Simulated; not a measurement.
# MgCl2O2H4, PBE: a self-consistent calculation at fixed positions

Program: an electronic-structure code (development build), plane waves with its own PAW datasets. The cell is strained, with displaced atoms. It was generated, and needn't be a real material.

## Input

Lengths are in Å, energies in eV and positions fractional. Keys for the starting density, mixing and convergence are left out.

```yaml
crystal:
  lattice:
    - [3.678112, 4.255544, 0.000813]
    - [3.686701, -4.262966, -0.009509]
    - [0.570662, -0.004922, -3.54713]
  atoms:
    - { symbol: Mg, position: [0.997504, 0.010597, 0.00994] }
    - { symbol: Cl, position: [0.238863, 0.235451, 0.445726] }
    - { symbol: Cl, position: [0.756792, 0.746725, 0.55478] }
    - { symbol: O, position: [0.225709, 0.764517, 0.985461] }
    - { symbol: O, position: [0.780316, 0.237153, 0.972701] }
    - { symbol: H, position: [0.395771, 0.763806, 0.85421] }
    - { symbol: H, position: [0.219765, 0.609617, 0.169194] }
    - { symbol: H, position: [0.604923, 0.220465, 0.168436] }
    - { symbol: H, position: [0.756261, 0.390937, 0.869089] }
kpoints:
  mp_grid: { grid: [3, 3, 5], shift: [0.0, 0.5, 0.5] }
magnetization:
  spin_polarized: false
scf:
  occupations: { method: fermi_dirac }
  lower_state_search: "off"
hamiltonian:
  pseudopotentials: { kind: paw }
  xc: pbe
basis:
  ecutwfc: 420
```

## Result

- Free energy: -5287.4546 eV per cell, -587.4950 eV per atom (its zero depends on the PAW datasets)
- Energy extrapolated to zero smearing: -5287.4546 eV per cell
- Valence electrons: 40
- k-points at the start of the run: 23
- Spin: not polarised

Electrons near each atom are the smooth valence density's integral over a sphere (radii in Å: Mg 1.40, Cl 1.28, O 0.95, H 0.66). The spheres may overlap, only waves up to 11 Å⁻¹ are summed, and the values aren't ionic charges.

| Atom | Electrons |
|---|---|
| Mg 1 | 9.46 |
| Cl 2 | 6.28 |
| Cl 3 | 6.27 |
| O 4 | 5.93 |
| O 5 | 5.96 |
| H 6 | 0.91 |
| H 7 | 0.90 |
| H 8 | 0.70 |
| H 9 | 1.12 |

Long-wave Fourier components of the smooth valence density, as its integral over the cell times exp(-iG·r), in electrons:

| h k l | d, Å | Re | Im |
|---|---|---|---|
| 0 1 0 | 5.534 | 9.02 | -0.51 |
| 1 0 0 | 5.526 | 10.2 | 0.12 |
| 1 -1 0 | 4.259 | 5.93 | 0.35 |
| 1 1 0 | 3.635 | 9.91 | -1.19 |
| 0 0 1 | 3.546 | 10.4 | 0.72 |
| 0 1 1 | 3.169 | 4.79 | -0.96 |
| 1 0 1 | 3.162 | 4.78 | -0.23 |
| 1 0 -1 | 2.834 | 10.5 | 0.38 |
| 0 1 -1 | 2.832 | 9.17 | 0.01 |
| 1 1 1 | 2.770 | 22.5 | 0.45 |
| 0 2 0 | 2.767 | -8.59 | -1.61 |
| 2 0 0 | 2.763 | -8.11 | 0.21 |
| 1 -1 -1 | 2.729 | -7.81 | 2.24 |
| 1 -1 1 | 2.722 | -7.87 | -0.50 |

This state isn't known to be the ground state.
